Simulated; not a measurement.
# O6Sr2ReDy, r2SCAN: a self-consistent calculation at fixed positions

Program: an electronic-structure code (development build), plane waves with its own PAW datasets. The cell matches entry 1534230 of the Crystallography Open Database, at 0.981 times its volume per atom.

## Input

Lengths are in Å, energies in eV and positions fractional. Keys for the starting density, mixing and convergence are left out.

```yaml
crystal:
  lattice:
    - [0.0, 4.078453, 4.078453]
    - [4.078453, 0.0, 4.078453]
    - [4.078453, 4.078453, 0.0]
  atoms:
    - { symbol: O, position: [0.75, 0.25, 0.25] }
    - { symbol: O, position: [0.25, 0.75, 0.25] }
    - { symbol: O, position: [0.25, 0.75, 0.75] }
    - { symbol: O, position: [0.75, 0.25, 0.75] }
    - { symbol: O, position: [0.25, 0.25, 0.75] }
    - { symbol: O, position: [0.75, 0.75, 0.25] }
    - { symbol: Sr, position: [0.25, 0.25, 0.25] }
    - { symbol: Sr, position: [0.75, 0.75, 0.75] }
    - { symbol: Re, position: [0.0, 0.0, 0.0] }
    - { symbol: Dy, position: [0.5, 0.5, 0.5] }
kpoints:
  mp_grid: { grid: [4, 4, 4], shift: [0.0, 0.0, 0.0] }
magnetization:
  spin_polarized: false
scf:
  occupations: { method: fermi_dirac }
  lower_state_search: standard
hamiltonian:
  pseudopotentials: { kind: paw }
  xc: r2scan
basis:
  ecutwfc: 500
```

## Result

- Free energy: -32026.4484 eV per cell, -3202.6448 eV per atom (its zero depends on the PAW datasets)
- Energy extrapolated to zero smearing: -32026.2990 eV per cell
- Valence electrons: 91
- k-points at the start of the run: 36 (the crystal's symmetry wasn't imposed)
- Spin: not polarised

Electrons near each atom are the smooth valence density's integral over a sphere (radii in Å: O 0.95, Sr 1.40, Re 1.40, Dy 1.40). The spheres may overlap, only waves up to 11 Å⁻¹ are summed, and the values aren't ionic charges.

| Atom | Electrons |
|---|---|
| O 1 | 5.76 |
| O 2 | 5.76 |
| O 3 | 5.76 |
| O 4 | 5.76 |
| O 5 | 5.76 |
| O 6 | 5.76 |
| Sr 7 | 7.97 |
| Sr 8 | 7.97 |
| Re 9 | 13.89 |
| Dy 10 | 18.89 |

Long-wave Fourier components of the smooth valence density, as the integral over the cell of the density times exp(-iG·r), in electrons:

| h k l | d, Å | Re | Im |
|---|---|---|---|
| 0 0 1 | 4.709 | -4.80 | 0.00 |
| 0 1 0 | 4.709 | -4.82 | 0.00 |
| 1 0 0 | 4.709 | -4.80 | 0.00 |
| 1 1 1 | 4.709 | -4.80 | 0.00 |
| 0 1 1 | 4.079 | 23.6 | 0.00 |
| 1 0 1 | 4.079 | 23.6 | 0.00 |
| 1 1 0 | 4.079 | 23.6 | 0.00 |
| 0 1 -1 | 2.884 | 19.9 | 0.00 |
| 1 0 -1 | 2.884 | 19.9 | 0.00 |
| 1 1 2 | 2.884 | 19.9 | 0.00 |
| 1 2 1 | 2.884 | 19.9 | 0.00 |
| 1 -1 0 | 2.884 | 19.9 | 0.00 |
| 2 1 1 | 2.884 | 19.9 | 0.00 |
| 0 1 2 | 2.459 | -4.32 | 0.00 |

This state isn't known to be the ground state. Spin polarisation was switched off, and a magnetic state may lie much lower.
